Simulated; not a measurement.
# Si4Au4, PBE: a self-consistent calculation at fixed positions

Program: an electronic-structure code (development build), plane waves with its own PAW datasets. The cell is a known structure type with other elements put in, then strained and with its atoms displaced. It was generated, and needn't be a real material.

## Input

Lengths are in Å, energies in eV and positions fractional. Keys for the starting density, mixing and convergence are left out.

```yaml
crystal:
  lattice:
    - [5.74546, 0.003333, -0.030418]
    - [0.002012, 3.434305, -0.030805]
    - [-0.033322, -0.055901, 6.505763]
  atoms:
    - { symbol: Si, position: [0.186879, 0.251686, 0.571425] }
    - { symbol: Si, position: [0.324194, 0.754366, 0.067792] }
    - { symbol: Si, position: [0.677021, 0.234951, 0.930754] }
    - { symbol: Si, position: [0.833372, 0.757021, 0.431827] }
    - { symbol: Au, position: [0.011569, 0.25401, 0.186208] }
    - { symbol: Au, position: [0.49127, 0.756716, 0.695577] }
    - { symbol: Au, position: [0.498547, 0.263187, 0.310856] }
    - { symbol: Au, position: [0.987115, 0.740486, 0.809361] }
kpoints:
  mp_grid: { grid: [3, 5, 3], shift: [0.0, 0.0, 0.0] }
magnetization:
  spin_polarized: false
scf:
  occupations: { method: fermi_dirac }
  lower_state_search: "off"
hamiltonian:
  pseudopotentials: { kind: paw }
  xc: pbe
basis:
  ecutwfc: 420
```

## Result

- Free energy: -55138.4125 eV per cell, -6892.3016 eV per atom (its zero depends on the PAW datasets)
- Energy extrapolated to zero smearing: -55138.3541 eV per cell
- Valence electrons: 92
- k-points at the start of the run: 23
- Spin: not polarised

Electrons near each atom are the smooth valence density's integral over a sphere (radii in Å: Si 1.40, Au 1.40). The spheres may overlap, only waves up to 11 Å⁻¹ are summed, and the values aren't ionic charges.

| Atom | Electrons |
|---|---|
| Si 1 | 3.52 |
| Si 2 | 3.53 |
| Si 3 | 3.53 |
| Si 4 | 3.41 |
| Au 5 | 18.10 |
| Au 6 | 18.13 |
| Au 7 | 18.09 |
| Au 8 | 18.10 |

Long-wave Fourier components of the smooth valence density, as its integral over the cell times exp(-iG·r), in electrons:

| h k l | d, Å | Re | Im |
|---|---|---|---|
| 0 0 1 | 6.505 | 0.80 | 0.50 |
| 1 0 0 | 5.745 | -0.08 | -1.06 |
| 1 0 -1 | 4.329 | 19.6 | 0.57 |
| 1 0 1 | 4.284 | 16.7 | 0.31 |
| 0 1 0 | 3.434 | -1.40 | 0.01 |
| 0 0 2 | 3.252 | -33.2 | 0.24 |
| 0 1 -1 | 3.059 | 42.2 | -0.88 |
| 0 1 1 | 3.015 | -41.9 | 1.13 |
| 1 1 0 | 2.949 | -1.79 | 0.12 |
| 1 -1 0 | 2.946 | 0.68 | -0.01 |
| 2 0 0 | 2.873 | 42.6 | 1.79 |
| 1 0 -2 | 2.843 | 4.62 | 1.50 |
| 1 0 2 | 2.818 | -3.00 | -0.64 |
| 1 1 -1 | 2.707 | 0.72 | 0.31 |

This state isn't known to be the ground state.
